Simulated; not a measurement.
# Hg6Si2O7, PBE: a self-consistent calculation at fixed positions

Program: an electronic-structure code (development build), plane waves with its own PAW datasets. The cell is a slab in vacuum. It was generated, and needn't be a real material.

## Input

Lengths are in Å, energies in eV and positions fractional. Keys for the starting density, mixing and convergence are left out.

```yaml
crystal:
  lattice:
    - [6.956874, 0.0, 0.0]
    - [2.85703, 6.366115, 0.0]
    - [0.0, 0.0, 21.9434292]
  atoms:
    - { symbol: Hg, position: [0.207737, 0.238321, 0.51790716] }
    - { symbol: Hg, position: [0.016056, 0.011667, 0.54246462] }
    - { symbol: Hg, position: [0.363733, 0.899944, 0.39049676] }
    - { symbol: Hg, position: [0.188222, 0.685475, 0.42845566] }
    - { symbol: Hg, position: [0.708579, 0.17285, 0.42098147] }
    - { symbol: Hg, position: [0.875568, 0.391448, 0.39058548] }
    - { symbol: Si, position: [0.755513, 0.737217, 0.50714794] }
    - { symbol: Si, position: [0.518172, 0.482, 0.56477346] }
    - { symbol: O, position: [0.391822, 0.416272, 0.50094163] }
    - { symbol: O, position: [0.851858, 0.837451, 0.56064963] }
    - { symbol: O, position: [0.662973, 0.309369, 0.5916352] }
    - { symbol: O, position: [0.912145, 0.612861, 0.46298596] }
    - { symbol: O, position: [0.593314, 0.94113, 0.46762759] }
    - { symbol: O, position: [0.32018, 0.644509, 0.60950324] }
    - { symbol: O, position: [0.628319, 0.629911, 0.53054802] }
kpoints:
  mp_grid: { grid: [3, 3, 1], shift: [0.5, 0.5, 0.0] }
magnetization:
  spin_polarized: false
scf:
  occupations: { method: fermi_dirac }
hamiltonian:
  pseudopotentials: { kind: paw }
  xc: pbe
basis:
  ecutwfc: 420
efield:
  axis: 3
  dipole_correction: true
```

## Result

- Free energy: -88116.0989 eV per cell, -5874.4066 eV per atom (its zero depends on the PAW datasets)
- Energy extrapolated to zero smearing: -88115.9520 eV per cell
- Valence electrons: 170
- k-points at the start of the run: 5
- Spin: not polarised

Electrons near each atom are the smooth valence density's integral over a sphere (radii in Å: Hg 1.40, Si 1.40, O 0.95). The spheres may overlap, only waves up to 11 Å⁻¹ are summed, and the values aren't ionic charges.

| Atom | Electrons |
|---|---|
| Hg 1 | 18.59 |
| Hg 2 | 18.64 |
| Hg 3 | 18.58 |
| Hg 4 | 18.59 |
| Hg 5 | 18.61 |
| Hg 6 | 18.65 |
| Si 7 | 8.89 |
| Si 8 | 7.67 |
| O 9 | 5.63 |
| O 10 | 5.75 |
| O 11 | 5.94 |
| O 12 | 5.93 |
| O 13 | 5.70 |
| O 14 | 5.51 |
| O 15 | 6.06 |

Long-wave Fourier components of the smooth valence density, as its integral over the cell times exp(-iG·r), in electrons:

| h k l | d, Å | Re | Im |
|---|---|---|---|
| 0 0 1 | 21.943 | -151 | -25.9 |
| 0 0 2 | 10.972 | 101 | 39.0 |
| 0 0 3 | 7.314 | -40.6 | -33.4 |
| 0 1 0 | 6.366 | 7.41 | -5.47 |
| 1 0 0 | 6.347 | 12.4 | -4.83 |
| 0 1 1 | 6.114 | -7.34 | 4.78 |
| 0 1 -1 | 6.114 | -7.65 | 6.30 |
| 1 0 1 | 6.097 | -10.4 | 4.86 |
| 1 0 -1 | 6.097 | -14.3 | 5.22 |
| 1 1 0 | 5.849 | 22.1 | -10.2 |
| 1 1 1 | 5.652 | -28.7 | 7.90 |
| 1 1 -1 | 5.652 | -6.11 | 3.21 |
| 0 1 2 | 5.506 | 6.06 | -5.91 |
| 0 1 -2 | 5.506 | 8.92 | -5.55 |

This state isn't known to be the ground state.
